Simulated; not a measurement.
# Cs2Gd2S4, PBE: a self-consistent calculation at fixed positions

Program: an electronic-structure code (development build), plane waves with its own PAW datasets. The cell is strained, with displaced atoms. It was generated, and needn't be a real material.

## Input

Lengths are in Å, energies in eV and positions fractional. Keys for the starting density, mixing and convergence are left out.

```yaml
crystal:
  lattice:
    - [2.152865, 3.633937, -0.012444]
    - [-2.205793, 3.664495, 0.045381]
    - [-0.225041, 0.074005, 16.142772]
  atoms:
    - { symbol: Cs, position: [0.329129, 0.317922, 0.251064] }
    - { symbol: Cs, position: [0.671669, 0.685638, 0.74828] }
    - { symbol: Gd, position: [0.992119, 0.986062, 0.006349] }
    - { symbol: Gd, position: [0.987366, 0.006709, 0.502594] }
    - { symbol: S, position: [0.326604, 0.351256, 0.602773] }
    - { symbol: S, position: [0.691537, 0.623312, 0.093704] }
    - { symbol: S, position: [0.319583, 0.297158, 0.904495] }
    - { symbol: S, position: [0.632946, 0.661623, 0.405326] }
kpoints:
  mp_grid: { grid: [5, 5, 2], shift: [0.5, 0.5, 0.0] }
magnetization:
  spin_polarized: false
scf:
  occupations: { method: fermi_dirac }
  lower_state_search: "off"
hamiltonian:
  pseudopotentials: { kind: paw }
  xc: pbe
basis:
  ecutwfc: 420
```

## Result

- Free energy: -33613.5632 eV per cell, -4201.6954 eV per atom (its zero depends on the PAW datasets)
- Energy extrapolated to zero smearing: -33612.7056 eV per cell
- Valence electrons: 78
- k-points at the start of the run: 26
- Spin: not polarised

Electrons near each atom are the smooth valence density's integral over a sphere (radii in Å: Cs 1.40, Gd 1.40, S 1.32). The spheres may overlap, only waves up to 11 Å⁻¹ are summed, and the values aren't ionic charges.

| Atom | Electrons |
|---|---|
| Cs 1 | 6.70 |
| Cs 2 | 6.71 |
| Gd 3 | 15.69 |
| Gd 4 | 15.66 |
| S 5 | 5.27 |
| S 6 | 5.31 |
| S 7 | 5.24 |
| S 8 | 5.27 |

Long-wave Fourier components of the smooth valence density, as its integral over the cell times exp(-iG·r), in electrons:

| h k l | d, Å | Re | Im |
|---|---|---|---|
| 0 0 1 | 16.138 | 0.01 | -0.10 |
| 0 0 2 | 8.069 | 25.2 | -2.00 |
| 0 0 3 | 5.379 | 0.97 | -1.28 |
| 0 0 4 | 4.035 | 22.9 | -2.29 |
| 0 1 0 | 3.764 | 13.1 | -0.18 |
| 1 0 0 | 3.718 | 13.2 | 1.17 |
| 0 1 1 | 3.689 | -0.61 | 1.02 |
| 1 1 0 | 3.649 | 12.2 | 1.02 |
| 0 1 -1 | 3.643 | 1.13 | 0.17 |
| 1 0 -1 | 3.638 | 1.33 | 0.14 |
| 1 0 1 | 3.608 | 0.77 | 0.02 |
| 1 1 1 | 3.566 | -1.72 | -0.71 |
| 1 1 -1 | 3.552 | -0.99 | 2.13 |
| 0 1 2 | 3.449 | 24.0 | 0.82 |

This state isn't known to be the ground state.
